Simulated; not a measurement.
# Ca2Mn2Tl4, r2SCAN: a self-consistent calculation at fixed positions

Program: an electronic-structure code (development build), plane waves with its own PAW datasets. The cell is a known structure type with other elements put in, then strained and with its atoms displaced. It was generated, and needn't be a real material.

## Input

Lengths are in Å, energies in eV and positions fractional. Keys for the starting density, mixing and convergence are left out.

```yaml
crystal:
  lattice:
    - [4.363657, 0.01973, 0.042508]
    - [0.01973, 4.473848, 0.029604]
    - [0.104664, 0.072892, 10.954028]
  atoms:
    - { symbol: Ca, position: [0.058277, 0.512987, 0.752931] }
    - { symbol: Ca, position: [0.451057, 0.962759, 0.258662] }
    - { symbol: Mn, position: [0.996999, 0.066932, 0.985665] }
    - { symbol: Mn, position: [0.61429, 0.421895, 8.2e-05] }
    - { symbol: Tl, position: [0.0326, 0.997806, 0.513641] }
    - { symbol: Tl, position: [0.453973, 0.55913, 0.488078] }
    - { symbol: Tl, position: [0.012956, 0.595401, 0.179401] }
    - { symbol: Tl, position: [0.499379, 0.010233, 0.841698] }
kpoints:
  mp_grid: { grid: [4, 4, 2], shift: [0.5, 0.0, 0.0] }
magnetization:
  spin_polarized: false
scf:
  occupations: { method: methfessel_paxton, width: 0.0324 }
  lower_state_search: "off"
hamiltonian:
  pseudopotentials: { kind: paw }
  xc: r2scan
basis:
  ecutwfc: 500
```

## Result

- Free energy: -57280.6826 eV per cell, -7160.0853 eV per atom (its zero depends on the PAW datasets)
- Energy extrapolated to zero smearing: -57280.6827 eV per cell
- Valence electrons: 102
- k-points at the start of the run: 16
- Spin: not polarised

Electrons near each atom are the smooth valence density's integral over a sphere (radii in Å: Ca 1.40, Mn 1.40, Tl 1.40). The spheres may overlap, only waves up to 11 Å⁻¹ are summed, and the values aren't ionic charges.

| Atom | Electrons |
|---|---|
| Ca 1 | 8.38 |
| Ca 2 | 8.46 |
| Mn 3 | 14.28 |
| Mn 4 | 14.26 |
| Tl 5 | 11.35 |
| Tl 6 | 11.37 |
| Tl 7 | 11.41 |
| Tl 8 | 11.49 |

Long-wave Fourier components of the smooth valence density, as its integral over the cell times exp(-iG·r), in electrons:

| h k l | d, Å | Re | Im |
|---|---|---|---|
| 0 0 1 | 10.952 | 16.2 | 0.65 |
| 0 0 2 | 5.476 | 20.2 | 4.79 |
| 0 1 0 | 4.473 | 2.51 | -0.40 |
| 1 0 0 | 4.363 | 3.13 | -1.69 |
| 0 1 1 | 4.160 | 7.89 | -9.15 |
| 0 1 -1 | 4.122 | -5.95 | -15.6 |
| 1 0 1 | 4.080 | 1.91 | 12.2 |
| 1 0 -1 | 4.027 | 2.54 | 12.5 |
| 0 0 3 | 3.651 | -9.22 | 6.59 |
| 0 1 2 | 3.487 | 5.95 | 0.45 |
| 1 0 2 | 3.445 | 0.93 | -5.71 |
| 0 1 -2 | 3.442 | -2.36 | -23.5 |
| 1 0 -2 | 3.381 | 1.24 | 22.2 |
| 1 1 0 | 3.137 | 11.5 | -4.01 |

This state isn't known to be the ground state.
